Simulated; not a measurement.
# ReO6FeSr2, PBE: a self-consistent calculation at fixed positions

Program: an electronic-structure code (development build), plane waves with its own PAW datasets. The cell is a known structure type with other elements put in, at an estimated volume. It was generated, and needn't be a real material.

## Input

Lengths are in Å, energies in eV and positions fractional. Keys for the starting density, mixing and convergence are left out.

```yaml
crystal:
  lattice:
    - [0.0, 5.511198, 0.0]
    - [5.511198, 0.0, 0.0]
    - [2.755599, 2.755599, -3.919214]
  atoms:
    - { symbol: Re, position: [0.0, 0.0, 0.0] }
    - { symbol: O, position: [0.2466, 0.2466, 0.0] }
    - { symbol: O, position: [0.2466, 0.7534, 0.0] }
    - { symbol: O, position: [0.7534, 0.7534, 0.0] }
    - { symbol: O, position: [0.7534, 0.2466, 0.0] }
    - { symbol: Fe, position: [0.5, 0.5, 0.0] }
    - { symbol: O, position: [0.2471, 0.2471, 0.5058] }
    - { symbol: O, position: [0.7529, 0.7529, 0.4942] }
    - { symbol: Sr, position: [0.75, 0.25, 0.5] }
    - { symbol: Sr, position: [0.25, 0.75, 0.5] }
kpoints:
  mp_grid: { grid: [4, 4, 5], shift: [0.0, 0.0, 0.5] }
magnetization:
  spin_polarized: false
scf:
  occupations: { method: fermi_dirac }
  lower_state_search: "off"
hamiltonian:
  pseudopotentials: { kind: paw }
  xc: pbe
basis:
  ecutwfc: 420
```

## Result

- Free energy: -25847.2969 eV per cell, -2584.7297 eV per atom (its zero depends on the PAW datasets)
- Energy extrapolated to zero smearing: -25847.1937 eV per cell
- Valence electrons: 87
- k-points at the start of the run: 27
- Spin: not polarised

Electrons near each atom are the smooth valence density's integral over a sphere (radii in Å: Re 1.40, O 0.95, Fe 1.40, Sr 1.40). The spheres may overlap, only waves up to 11 Å⁻¹ are summed, and the values aren't ionic charges.

| Atom | Electrons |
|---|---|
| Re 1 | 14.70 |
| O 2 | 5.75 |
| O 3 | 5.75 |
| O 4 | 5.75 |
| O 5 | 5.75 |
| Fe 6 | 16.40 |
| O 7 | 5.74 |
| O 8 | 5.74 |
| Sr 9 | 8.04 |
| Sr 10 | 8.04 |

Long-wave Fourier components of the smooth valence density, as the integral over the cell of the density times exp(-iG·r), in electrons:

| h k l | d, Å | Re | Im |
|---|---|---|---|
| 0 1 0 | 4.508 | -1.84 | 0.00 |
| 0 1 1 | 4.508 | -1.84 | 0.00 |
| 1 0 0 | 4.508 | -1.84 | 0.00 |
| 1 0 1 | 4.508 | -1.84 | 0.00 |
| 0 0 1 | 3.919 | 21.0 | 0.00 |
| 1 1 1 | 3.897 | 21.0 | 0.00 |
| 1 -1 0 | 3.897 | 21.0 | 0.00 |
| 1 1 0 | 2.763 | 18.0 | 0.00 |
| 1 1 2 | 2.763 | 18.0 | 0.00 |
| 1 -1 1 | 2.763 | 18.0 | 0.00 |
| 1 -1 -1 | 2.763 | 18.0 | 0.00 |
| 0 2 1 | 2.756 | 17.9 | 0.00 |
| 2 0 1 | 2.756 | 17.9 | 0.00 |
| 0 1 2 | 2.361 | -3.82 | 0.00 |

This state isn't known to be the ground state. Spin polarisation was switched off, and a magnetic state may lie much lower.
